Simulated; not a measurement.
# SH2, PBE: a self-consistent calculation at fixed positions

Program: an electronic-structure code (development build), plane waves with its own PAW datasets. The system is an isolated atom, molecule or cluster in a periodic box.

## Input

Lengths are in Å, energies in eV and positions fractional. Keys for the starting density, mixing and convergence are left out.

```yaml
crystal:
  lattice:
    - [10.33392, 0.0, 0.0]
    - [0.0, 10.027694, 0.0]
    - [0.0, 0.0, 9.066748]
  atoms:
    - { symbol: S, position: [0.447003583, 0.438920644, 0.502170805] }
    - { symbol: H, position: [0.574287243, 0.438713215, 0.514789448] }
    - { symbol: H, position: [0.425712757, 0.561286785, 0.485210552] }
kpoints:
  mp_grid: { grid: [1, 1, 1], shift: [0.0, 0.0, 0.0] }
magnetization:
  spin_polarized: false
scf:
  occupations: { method: fermi_dirac, width: 0.0771 }
  lower_state_search: "off"
hamiltonian:
  pseudopotentials: { kind: paw }
  xc: pbe
basis:
  ecutwfc: 420
```

## Result

- Free energy: -933.8965 eV per cell, -311.2988 eV per atom (its zero depends on the PAW datasets)
- Energy extrapolated to zero smearing: -933.8965 eV per cell
- Valence electrons: 8
- k-points at the start of the run: 1
- Spin: not polarised

Electrons near each atom are the smooth valence density's integral over a sphere (radii in Å: S 1.32, H 0.66). The spheres may overlap, only waves up to 11 Å⁻¹ are summed, and the values aren't ionic charges.

| Atom | Electrons |
|---|---|
| S 1 | 5.74 |
| H 2 | 0.78 |
| H 3 | 0.85 |

Long-wave Fourier components of the smooth valence density, as its integral over the cell times exp(-iG·r), in electrons:

| h k l | d, Å | Re | Im |
|---|---|---|---|
| 1 0 0 | 10.334 | -7.02 | -1.90 |
| 0 1 0 | 10.028 | -6.94 | -2.17 |
| 0 0 1 | 9.067 | -7.26 | 0.08 |
| 1 1 0 | 7.197 | 5.68 | 3.52 |
| 1 -1 0 | 7.197 | 6.52 | -0.28 |
| 1 0 1 | 6.815 | 6.36 | 1.64 |
| 1 0 -1 | 6.815 | 6.40 | 1.77 |
| 0 1 1 | 6.725 | 6.37 | 1.87 |
| 0 1 -1 | 6.725 | 6.25 | 2.02 |
| 1 1 1 | 5.637 | -5.22 | -3.11 |
| 1 1 -1 | 5.637 | -5.16 | -3.21 |
| 1 -1 1 | 5.637 | -5.84 | 0.32 |
| 1 -1 -1 | 5.637 | -5.99 | 0.18 |
| 2 0 0 | 5.167 | 4.65 | 2.91 |

This state isn't known to be the ground state.
